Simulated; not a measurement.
# Ca4Si6As2, r2SCAN with spin-orbit coupling: a self-consistent calculation at fixed positions

Program: an electronic-structure code (development build), plane waves with its own PAW datasets. The cell is a known structure type with other elements put in, then strained and with its atoms displaced. It was generated, and needn't be a real material.

## Input

Lengths are in Å, energies in eV and positions fractional. Keys for the starting density, mixing and convergence are left out.

```yaml
crystal:
  lattice:
    - [-4.136781, 6.977723, -0.134641]
    - [4.034147, -0.140192, 4.321552]
    - [4.057842, 6.932113, -0.256133]
  atoms:
    - { symbol: Ca, position: [0.2269, 0.461038, 0.750565] }
    - { symbol: Ca, position: [0.759036, 0.468502, 0.26825] }
    - { symbol: Ca, position: [0.236876, 0.481242, 0.239736] }
    - { symbol: Ca, position: [0.781459, 0.535119, 0.712652] }
    - { symbol: Si, position: [0.857432, 0.036008, 0.317575] }
    - { symbol: Si, position: [0.16226, 0.997239, 0.654269] }
    - { symbol: Si, position: [0.683761, 0.00477, 0.178938] }
    - { symbol: Si, position: [0.338282, 0.976998, 0.824306] }
    - { symbol: Si, position: [0.179053, 0.011634, 0.155137] }
    - { symbol: Si, position: [0.848906, 0.949991, 0.85006] }
    - { symbol: As, position: [0.6671, 0.001974, 0.669481] }
    - { symbol: As, position: [0.371563, 0.046261, 0.333017] }
kpoints:
  mp_grid: { grid: [3, 4, 3], shift: [0.5, 0.0, 0.5] }
magnetization:
  noncollinear: true
  spin_orbit: true
scf:
  occupations: { method: fermi_dirac }
hamiltonian:
  pseudopotentials: { kind: paw_fr }
  xc: r2scan
basis:
  ecutwfc: 500
```

## Result

- Free energy: -20843.0476 eV per cell, -1736.9206 eV per atom (its zero depends on the PAW datasets)
- Energy extrapolated to zero smearing: -20842.9608 eV per cell
- Valence electrons: 94
- k-points at the start of the run: 19
- Spin: spinor wavefunctions, with every site's spin moment under 0.01 μB

Electrons near each atom are the smooth valence density's integral over a sphere (radii in Å: Ca 1.40, Si 1.40, As 1.40). The spheres may overlap, only waves up to 11 Å⁻¹ are summed, and the values aren't ionic charges.

| Atom | Electrons |
|---|---|
| Ca 1 | 8.49 |
| Ca 2 | 8.53 |
| Ca 3 | 8.48 |
| Ca 4 | 8.46 |
| Si 5 | 3.70 |
| Si 6 | 3.94 |
| Si 7 | 3.56 |
| Si 8 | 3.54 |
| Si 9 | 3.40 |
| Si 10 | 3.60 |
| As 11 | 14.39 |
| As 12 | 14.47 |

Long-wave Fourier components of the smooth valence density, as its integral over the cell times exp(-iG·r), in electrons:

| h k l | d, Å | Re | Im |
|---|---|---|---|
| 1 0 1 | 6.947 | -7.14 | -0.38 |
| 0 0 1 | 5.623 | -12.2 | -0.40 |
| 1 -1 0 | 5.518 | -10.1 | -0.46 |
| 1 0 0 | 5.505 | -8.18 | 1.58 |
| 0 1 1 | 5.338 | -14.8 | 3.02 |
| 0 1 0 | 4.376 | 8.65 | -5.82 |
| 1 -1 -1 | 4.096 | 19.8 | 1.28 |
| 1 -1 1 | 3.798 | -8.80 | 5.05 |
| 1 0 2 | 3.735 | 16.5 | -3.16 |
| 2 -1 1 | 3.726 | 16.7 | 0.53 |
| 2 0 1 | 3.632 | 18.7 | -4.38 |
| 1 1 1 | 3.614 | -4.42 | -0.57 |
| 1 1 2 | 3.563 | 22.1 | -5.57 |
| 2 -1 0 | 3.547 | 11.9 | -0.99 |

This state isn't known to be the ground state.
